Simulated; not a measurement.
# Pt3Nb, a composed functional: a self-consistent calculation at fixed positions

Program: an electronic-structure code (development build), plane waves with its own PAW datasets. The cell is a known structure type with other elements put in, at an estimated volume. It was generated, and needn't be a real material.

## Input

Lengths are in Å, energies in eV and positions fractional. Keys for the starting density, mixing and convergence are left out.

```yaml
crystal:
  lattice:
    - [0.0, 3.95774217, 0.0]
    - [3.95774217, 0.0, 0.0]
    - [1.97887159, 1.97887159, -4.01856752]
  atoms:
    - { symbol: Pt, position: [0.75, 0.25, 0.5] }
    - { symbol: Pt, position: [0.25, 0.75, 0.5] }
    - { symbol: Pt, position: [0.5, 0.5, 0.0] }
    - { symbol: Nb, position: [0.0, 0.0, 0.0] }
kpoints:
  mp_grid: { grid: [5, 5, 5], shift: [0.0, 0.0, 0.5] }
magnetization:
  spin_polarized: false
scf:
  occupations: { method: fermi_dirac, width: 0.0328 }
  lower_state_search: "off"
hamiltonian:
  pseudopotentials: { kind: paw }
  xc:
    exchange: { pbe: { weight: 1.0, kappa: 0.617, mu: 0.2487 } }
    correlation: { pbe: { weight: 1.0, beta: 0.0773 } }
basis:
  ecutwfc: 420
```

## Result

- Free energy: -42220.8666 eV per cell, -10555.2166 eV per atom (its zero depends on the PAW datasets)
- Energy extrapolated to zero smearing: -42220.8600 eV per cell
- Valence electrons: 67
- k-points at the start of the run: 18
- Spin: not polarised

Electrons near each atom are the smooth valence density's integral over a sphere (radii in Å: Pt 1.40, Nb 1.40). The spheres may overlap, only waves up to 11 Å⁻¹ are summed, and the values aren't ionic charges.

| Atom | Electrons |
|---|---|
| Pt 1 | 17.13 |
| Pt 2 | 17.13 |
| Pt 3 | 17.16 |
| Nb 4 | 11.33 |

Long-wave Fourier components of the smooth valence density, as the integral over the cell of the density times exp(-iG·r), in electrons:

| h k l | d, Å | Re | Im |
|---|---|---|---|
| 0 0 1 | 4.019 | -4.64 | 0.00 |
| 0 1 0 | 3.551 | -4.49 | 0.00 |
| 0 1 1 | 3.551 | -4.49 | 0.00 |
| 1 0 0 | 3.551 | -4.49 | 0.00 |
| 1 0 1 | 3.551 | -4.49 | 0.00 |
| 1 1 1 | 2.799 | -3.94 | 0.00 |
| 1 -1 0 | 2.799 | -3.94 | 0.00 |
| 1 1 0 | 2.296 | 28.4 | 0.00 |
| 1 1 2 | 2.296 | 28.4 | 0.00 |
| 1 -1 1 | 2.296 | 28.4 | 0.00 |
| 1 -1 -1 | 2.296 | 28.4 | 0.00 |
| 0 1 2 | 2.219 | -3.14 | 0.00 |
| 0 1 -1 | 2.219 | -3.14 | 0.00 |
| 1 0 2 | 2.219 | -3.14 | 0.00 |

This state isn't known to be the ground state.
